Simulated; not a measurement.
# FSnPt2, PBE: a self-consistent calculation at fixed positions

Program: an electronic-structure code (development build), plane waves with its own PAW datasets. The cell is a known structure type with other elements put in, then strained and with its atoms displaced. It was generated, and needn't be a real material.

## Input

Lengths are in Å, energies in eV and positions fractional. Keys for the starting density, mixing and convergence are left out.

```yaml
crystal:
  lattice:
    - [0.003961, 3.038148, 3.039584]
    - [3.048594, -0.002593, 3.046138]
    - [3.047534, 3.043642, -0.001533]
  atoms:
    - { symbol: F, position: [0.476162, 0.498728, 0.512049] }
    - { symbol: Sn, position: [0.013466, 0.005613, 0.994225] }
    - { symbol: Pt, position: [0.255893, 0.259569, 0.23786] }
    - { symbol: Pt, position: [0.762177, 0.751867, 0.736426] }
kpoints:
  mp_grid: { grid: [5, 5, 5], shift: [0.0, 0.5, 0.5] }
magnetization:
  spin_polarized: false
scf:
  occupations: { method: fermi_dirac }
  lower_state_search: "off"
hamiltonian:
  pseudopotentials: { kind: paw }
  xc: pbe
basis:
  ecutwfc: 420
```

## Result

- Free energy: -31877.0972 eV per cell, -7969.2743 eV per atom (its zero depends on the PAW datasets)
- Energy extrapolated to zero smearing: -31877.0818 eV per cell
- Valence electrons: 57
- k-points at the start of the run: 63
- Spin: not polarised

Electrons near each atom are the smooth valence density's integral over a sphere (radii in Å: F 0.96, Sn 1.40, Pt 1.40). The spheres may overlap, only waves up to 11 Å⁻¹ are summed, and the values aren't ionic charges.

| Atom | Electrons |
|---|---|
| F 1 | 6.65 |
| Sn 2 | 12.70 |
| Pt 3 | 17.06 |
| Pt 4 | 17.06 |

Long-wave Fourier components of the smooth valence density, as its integral over the cell times exp(-iG·r), in electrons:

| h k l | d, Å | Re | Im |
|---|---|---|---|
| 0 1 0 | 3.519 | 2.75 | -0.35 |
| 0 0 1 | 3.517 | 3.25 | 0.76 |
| 1 1 1 | 3.515 | 3.56 | -1.24 |
| 1 0 0 | 3.509 | 3.86 | -1.66 |
| 0 1 1 | 3.046 | -8.27 | -1.34 |
| 1 1 0 | 3.044 | -8.32 | 1.88 |
| 1 0 1 | 3.042 | -8.30 | -0.54 |
| 1 2 1 | 2.155 | 24.4 | -0.99 |
| 0 1 -1 | 2.155 | 24.4 | -1.74 |
| 1 1 2 | 2.154 | 24.5 | 0.76 |
| 1 -1 0 | 2.151 | 24.4 | 0.02 |
| 1 0 -1 | 2.151 | 24.2 | -1.72 |
| 2 1 1 | 2.149 | 24.2 | -0.97 |
| 1 2 0 | 1.837 | 1.25 | -1.34 |

This state isn't known to be the ground state.
